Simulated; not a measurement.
# CdNi3S, a composed functional: a self-consistent calculation at fixed positions

Program: an electronic-structure code (development build), plane waves with its own PAW datasets. The cell is a known structure type with other elements put in, at an estimated volume. It was generated, and needn't be a real material.

## Input

Lengths are in Å, energies in eV and positions fractional. Keys for the starting density, mixing and convergence are left out.

```yaml
crystal:
  lattice:
    - [4.142049, 0.0, 0.0]
    - [0.0, 4.142049, 0.0]
    - [0.0, 0.0, 4.142049]
  atoms:
    - { symbol: Cd, position: [0.0, 0.0, 0.0], spin: 0.0 }
    - { symbol: Ni, position: [0.0, 0.5, 0.5], spin: 2.0 }
    - { symbol: Ni, position: [0.5, 0.0, 0.5], spin: 2.0 }
    - { symbol: Ni, position: [0.5, 0.5, 0.0], spin: 2.0 }
    - { symbol: S, position: [0.5, 0.5, 0.5], spin: 0.0 }
kpoints:
  mp_grid: { grid: [3, 3, 3], shift: [0, 0, 0] }
magnetization:
  spin_polarized: true
scf:
  occupations: { method: fermi_dirac, width: 0.1395 }
hamiltonian:
  pseudopotentials: { kind: paw }
  xc: { exchange: pbe, correlation: pbe, exx: { coeff: 0.293 } }
basis:
  ecutwfc: 420
```

## Result

The hybrid ran on the mesh above. Its free energy and density were then corrected to a 4×4×4 mesh, by adding the change that a PBE run showed between the two meshes.

- Free energy: -26674.7625 eV per cell, -5334.9525 eV per atom (its zero depends on the PAW datasets)
- Valence electrons: 80
- k-points at the start of the run: 4
- Spin: collinear, with every site's spin moment under 0.01 μB

Electrons near each atom are the smooth valence density's integral over a sphere (radii in Å: Cd 1.40, Ni 1.38, S 1.32). The spheres may overlap, only waves up to 11 Å⁻¹ are summed, and the values aren't ionic charges.

| Atom | Electrons |
|---|---|
| Cd 1 | 18.68 |
| Ni 2 | 18.07 |
| Ni 3 | 18.07 |
| Ni 4 | 18.07 |
| S 5 | 6.46 |

Long-wave Fourier components of the smooth valence density, as its integral over the cell times exp(-iG·r), in electrons:

| h k l | d, Å | Re | Im |
|---|---|---|---|
| 0 0 1 | 4.142 | -3.32 | 0.00 |
| 0 1 0 | 4.142 | -3.32 | 0.00 |
| 1 0 0 | 4.142 | -3.32 | 0.00 |
| 0 1 1 | 2.929 | 2.13 | 0.00 |
| 0 1 -1 | 2.929 | 2.13 | 0.00 |
| 1 0 1 | 2.929 | 2.13 | 0.00 |
| 1 0 -1 | 2.929 | 2.13 | 0.00 |
| 1 1 0 | 2.929 | 2.13 | 0.00 |
| 1 -1 0 | 2.929 | 2.13 | 0.00 |
| 1 1 1 | 2.391 | 45.8 | 0.00 |
| 1 1 -1 | 2.391 | 45.8 | 0.00 |
| 1 -1 1 | 2.391 | 45.8 | 0.00 |
| 1 -1 -1 | 2.391 | 45.8 | 0.00 |
| 0 0 2 | 2.071 | 43.2 | 0.00 |

This state isn't known to be the ground state.
